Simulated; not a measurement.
# Co6Cl8, a composed functional: a self-consistent calculation at fixed positions

Program: an electronic-structure code (development build), plane waves with its own PAW datasets. The cell is a known structure type with other elements put in, at an estimated volume. It was generated, and needn't be a real material.

## Input

Lengths are in Å, energies in eV and positions fractional. Keys for the starting density, mixing and convergence are left out.

```yaml
crystal:
  lattice:
    - [0.0, 5.2966928, 5.2966928]
    - [5.2966928, 0.0, 5.2966928]
    - [5.2966928, 5.2966928, 0.0]
  atoms:
    - { symbol: Co, position: [0.125, 0.125, 0.125] }
    - { symbol: Co, position: [0.875, 0.875, 0.875] }
    - { symbol: Co, position: [0.5, 0.5, 0.5] }
    - { symbol: Co, position: [0.0, 0.5, 0.5] }
    - { symbol: Co, position: [0.5, 0.5, 0.0] }
    - { symbol: Co, position: [0.5, 0.0, 0.5] }
    - { symbol: Cl, position: [0.2627, 0.2627, 0.2627] }
    - { symbol: Cl, position: [0.2881, 0.7373, 0.7373] }
    - { symbol: Cl, position: [0.2627, 0.2627, 0.7119] }
    - { symbol: Cl, position: [0.7373, 0.2881, 0.7373] }
    - { symbol: Cl, position: [0.7119, 0.2627, 0.2627] }
    - { symbol: Cl, position: [0.7373, 0.7373, 0.7373] }
    - { symbol: Cl, position: [0.2627, 0.7119, 0.2627] }
    - { symbol: Cl, position: [0.7373, 0.7373, 0.2881] }
kpoints:
  mp_grid: { grid: [3, 3, 3], shift: [0.0, 0.0, 0.0] }
magnetization:
  spin_polarized: false
scf:
  occupations: { method: fermi_dirac }
  lower_state_search: "off"
hamiltonian:
  pseudopotentials: { kind: paw }
  xc:
    exchange: { pbe: { weight: 1.0, kappa: 1.299, mu: 0.2541 } }
    correlation: lyp
basis:
  ecutwfc: 420
```

## Result

- Free energy: -39600.7024 eV per cell, -2828.6216 eV per atom (its zero depends on the PAW datasets)
- Energy extrapolated to zero smearing: -39600.1765 eV per cell
- Valence electrons: 158
- k-points at the start of the run: 4
- Spin: not polarised

Electrons near each atom are the smooth valence density's integral over a sphere (radii in Å: Co 1.39, Cl 1.28). The spheres may overlap, only waves up to 11 Å⁻¹ are summed, and the values aren't ionic charges.

| Atom | Electrons |
|---|---|
| Co 1 | 15.95 |
| Co 2 | 15.95 |
| Co 3 | 16.18 |
| Co 4 | 16.18 |
| Co 5 | 16.18 |
| Co 6 | 16.18 |
| Cl 7 | 6.24 |
| Cl 8 | 6.24 |
| Cl 9 | 6.24 |
| Cl 10 | 6.24 |
| Cl 11 | 6.24 |
| Cl 12 | 6.24 |
| Cl 13 | 6.24 |
| Cl 14 | 6.24 |

Long-wave Fourier components of the smooth valence density, as its integral over the cell times exp(-iG·r), in electrons:

| h k l | d, Å | Re | Im |
|---|---|---|---|
| 0 0 1 | 6.116 | -14.7 | 0.00 |
| 0 1 0 | 6.116 | -14.7 | 0.00 |
| 1 0 0 | 6.116 | -14.7 | 0.00 |
| 1 1 1 | 6.116 | 14.7 | 0.00 |
| 0 1 -1 | 3.745 | 28.4 | 0.00 |
| 1 0 -1 | 3.745 | 28.4 | 0.00 |
| 1 1 2 | 3.745 | -28.4 | 0.00 |
| 1 2 1 | 3.745 | -28.4 | 0.00 |
| 1 -1 0 | 3.745 | 28.4 | 0.00 |
| 2 1 1 | 3.745 | -28.4 | 0.00 |
| 0 1 2 | 3.194 | -43.0 | 0.00 |
| 0 2 1 | 3.194 | -43.0 | 0.00 |
| 1 0 2 | 3.194 | -43.0 | 0.00 |
| 1 1 -1 | 3.194 | 43.0 | 0.00 |

This state isn't known to be the ground state.
